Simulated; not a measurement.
# PbSCa3, PBE: a self-consistent calculation at fixed positions

Program: an electronic-structure code (development build), plane waves with its own PAW datasets. The cell is a known structure type with other elements put in, then strained and with its atoms displaced. It was generated, and needn't be a real material.

## Input

Lengths are in Å, energies in eV and positions fractional. Keys for the starting density, mixing and convergence are left out.

```yaml
crystal:
  lattice:
    - [5.120588, 0.020542, -0.122392]
    - [0.020542, 5.081095, -0.065511]
    - [-0.122392, -0.065511, 5.0293]
  atoms:
    - { symbol: Pb, position: [0.496532, 0.503625, 0.483971] }
    - { symbol: S, position: [0.006112, 0.993016, 0.014259] }
    - { symbol: Ca, position: [0.997857, 0.491803, 0.50806] }
    - { symbol: Ca, position: [0.494718, 0.008076, 0.491256] }
    - { symbol: Ca, position: [0.523956, 0.508368, 0.99325] }
kpoints:
  mp_grid: { grid: [4, 4, 4], shift: [0.5, 0.5, 0.0] }
magnetization:
  spin_polarized: false
scf:
  occupations: { method: fermi_dirac }
  lower_state_search: "off"
hamiltonian:
  pseudopotentials: { kind: paw }
  xc: pbe
basis:
  ecutwfc: 420
```

## Result

- Free energy: -18256.5982 eV per cell, -3651.3196 eV per atom (its zero depends on the PAW datasets)
- Energy extrapolated to zero smearing: -18256.5879 eV per cell
- Valence electrons: 50
- k-points at the start of the run: 32
- Spin: not polarised

Electrons near each atom are the smooth valence density's integral over a sphere (radii in Å: Pb 1.40, S 1.32, Ca 1.40). The spheres may overlap, only waves up to 11 Å⁻¹ are summed, and the values aren't ionic charges.

| Atom | Electrons |
|---|---|
| Pb 1 | 12.96 |
| S 2 | 5.09 |
| Ca 3 | 8.75 |
| Ca 4 | 8.78 |
| Ca 5 | 8.81 |

Long-wave Fourier components of the smooth valence density, as its integral over the cell times exp(-iG·r), in electrons:

| h k l | d, Å | Re | Im |
|---|---|---|---|
| 1 0 0 | 5.116 | -14.4 | 0.59 |
| 0 1 0 | 5.080 | -14.4 | 0.08 |
| 0 0 1 | 5.024 | -14.3 | -1.26 |
| 1 0 -1 | 3.674 | 6.48 | 0.14 |
| 0 1 -1 | 3.619 | 6.19 | 1.30 |
| 1 1 0 | 3.618 | 6.13 | -1.59 |
| 1 -1 0 | 3.592 | 6.17 | -0.81 |
| 0 1 1 | 3.527 | 6.01 | 0.58 |
| 1 0 1 | 3.501 | 5.90 | 2.10 |
| 1 1 -1 | 3.011 | 11.9 | -0.12 |
| 1 -1 -1 | 2.944 | 11.8 | -0.11 |
| 1 -1 1 | 2.901 | 11.7 | -1.49 |
| 1 1 1 | 2.865 | 11.5 | -1.49 |
| 2 0 0 | 2.558 | 22.2 | -0.89 |

This state isn't known to be the ground state.
